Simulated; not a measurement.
# Ba2MnMoO6, RPBE: a self-consistent calculation at fixed positions

Program: an electronic-structure code (development build), plane waves with its own PAW datasets. The cell is a crystal's, with a point defect. It was generated, and needn't be a real material.

## Input

Lengths are in Å, energies in eV and positions fractional. Keys for the starting density, mixing and convergence are left out.

```yaml
crystal:
  lattice:
    - [0.23922, 3.964084, 3.998828]
    - [4.0901, 0.039863, 4.198185]
    - [4.056962, 4.130304, 0.073]
  atoms:
    - { symbol: Ba, position: [0.257012, 0.243267, 0.249417] }
    - { symbol: Ba, position: [0.748354, 0.744752, 0.750146] }
    - { symbol: Mn, position: [0.993341, 0.011429, 0.999674] }
    - { symbol: Mo, position: [0.499411, 0.501238, 0.492744] }
    - { symbol: O, position: [0.726563, 0.273235, 0.267292] }
    - { symbol: O, position: [0.275087, 0.72744, 0.268424] }
    - { symbol: O, position: [0.271511, 0.726745, 0.72748] }
    - { symbol: O, position: [0.722095, 0.273295, 0.732018] }
    - { symbol: O, position: [0.282981, 0.26499, 0.723297] }
    - { symbol: O, position: [0.719898, 0.722286, 0.285746] }
kpoints:
  mp_grid: { grid: [4, 4, 4], shift: [0.0, 0.5, 0.5] }
magnetization:
  spin_polarized: true
scf:
  occupations: { method: fermi_dirac, width: 0.0927 }
hamiltonian:
  pseudopotentials: { kind: paw }
  xc: rpbe
basis:
  ecutwfc: 420
```

## Result

- Free energy: -24206.1903 eV per cell, -2420.6190 eV per atom (its zero depends on the PAW datasets)
- Energy extrapolated to zero smearing: -24206.1856 eV per cell
- Valence electrons: 85
- k-points at the start of the run: 32
- Spin: collinear
- Total spin moment of the cell: about 5.0 μB

Electrons near each atom are the smooth valence density's integral over a sphere (radii in Å: Ba 1.40, Mn 1.40, Mo 1.40, O 0.95). The spheres may overlap, only waves up to 11 Å⁻¹ are summed, and the values aren't ionic charges. The spin moments are the program's own, from other spheres that don't overlap.

| Atom | Electrons | Spin moment, μB |
|---|---|---|
| Ba 1 | 7.45 | 0.00 |
| Ba 2 | 7.45 | 0.00 |
| Mn 3 | 14.19 | 4.00 |
| Mo 4 | 15.04 | 0.04 |
| O 5 | 5.85 | 0.04 |
| O 6 | 5.83 | 0.04 |
| O 7 | 5.81 | 0.04 |
| O 8 | 5.80 | 0.05 |
| O 9 | 5.80 | 0.05 |
| O 10 | 5.83 | 0.04 |

Long-wave Fourier components of the smooth valence density, as its integral over the cell times exp(-iG·r), in electrons:

| h k l | d, Å | Re | Im |
|---|---|---|---|
| 1 1 1 | 4.770 | -2.06 | -0.79 |
| 0 1 0 | 4.702 | -2.48 | -0.89 |
| 0 0 1 | 4.652 | -2.55 | -0.35 |
| 1 0 0 | 4.401 | -3.48 | 0.47 |
| 1 1 0 | 4.053 | 21.8 | -0.79 |
| 1 0 1 | 4.021 | 21.6 | 0.93 |
| 0 1 1 | 3.943 | 21.5 | -0.95 |
| 1 2 1 | 2.929 | 15.8 | -0.92 |
| 0 1 -1 | 2.904 | 15.7 | -1.63 |
| 1 1 2 | 2.893 | 15.4 | -0.07 |
| 2 1 1 | 2.808 | 15.1 | 0.68 |
| 1 -1 0 | 2.743 | 14.5 | 0.32 |
| 1 0 -1 | 2.733 | 14.7 | 0.02 |
| 1 2 0 | 2.496 | 4.56 | -0.61 |

This state isn't known to be the ground state.
